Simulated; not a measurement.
# H2Se, PBE: a self-consistent calculation at fixed positions

Program: an electronic-structure code (development build), plane waves with its own PAW datasets. The cell is a known structure type with other elements put in, at an estimated volume. It was generated, and needn't be a real material.

## Input

Lengths are in Å, energies in eV and positions fractional. Keys for the starting density, mixing and convergence are left out.

```yaml
crystal:
  lattice:
    - [0.0, 3.026006, 3.026006]
    - [3.026006, 0.0, 3.026006]
    - [3.026006, 3.026006, 0.0]
  atoms:
    - { symbol: H, position: [0.25, 0.25, 0.25] }
    - { symbol: H, position: [0.75, 0.75, 0.75] }
    - { symbol: Se, position: [0.0, 0.0, 0.0] }
kpoints:
  mp_grid: { grid: [5, 5, 5], shift: [0.0, 0.0, 0.0] }
magnetization:
  spin_polarized: false
scf:
  occupations: { method: methfessel_paxton, width: 0.1645 }
  lower_state_search: "off"
hamiltonian:
  pseudopotentials: { kind: paw }
  xc: pbe
basis:
  ecutwfc: 420
```

## Result

- Free energy: -5496.6007 eV per cell, -1832.2002 eV per atom (its zero depends on the PAW datasets)
- Energy extrapolated to zero smearing: -5496.5996 eV per cell
- Valence electrons: 18
- k-points at the start of the run: 10
- Spin: not polarised

Electrons near each atom are the smooth valence density's integral over a sphere (radii in Å: H 0.66, Se 1.40). The spheres may overlap, only waves up to 11 Å⁻¹ are summed, and the values aren't ionic charges.

| Atom | Electrons |
|---|---|
| H 1 | 0.39 |
| H 2 | 0.39 |
| Se 3 | 14.47 |

Long-wave Fourier components of the smooth valence density, as its integral over the cell times exp(-iG·r), in electrons:

| h k l | d, Å | Re | Im |
|---|---|---|---|
| 0 0 1 | 3.494 | 11.7 | 0.00 |
| 0 1 0 | 3.494 | 11.7 | 0.00 |
| 1 0 0 | 3.494 | 11.7 | 0.00 |
| 1 1 1 | 3.494 | 11.7 | 0.00 |
| 0 1 1 | 3.026 | 9.72 | 0.00 |
| 1 0 1 | 3.026 | 9.72 | 0.00 |
| 1 1 0 | 3.026 | 9.72 | 0.00 |
| 0 1 -1 | 2.140 | 8.94 | 0.00 |
| 1 0 -1 | 2.140 | 8.94 | 0.00 |
| 1 1 2 | 2.140 | 8.94 | 0.00 |
| 1 2 1 | 2.140 | 8.94 | 0.00 |
| 1 -1 0 | 2.140 | 8.94 | 0.00 |
| 2 1 1 | 2.140 | 8.94 | 0.00 |
| 0 1 2 | 1.825 | 7.08 | 0.00 |

This state isn't known to be the ground state.
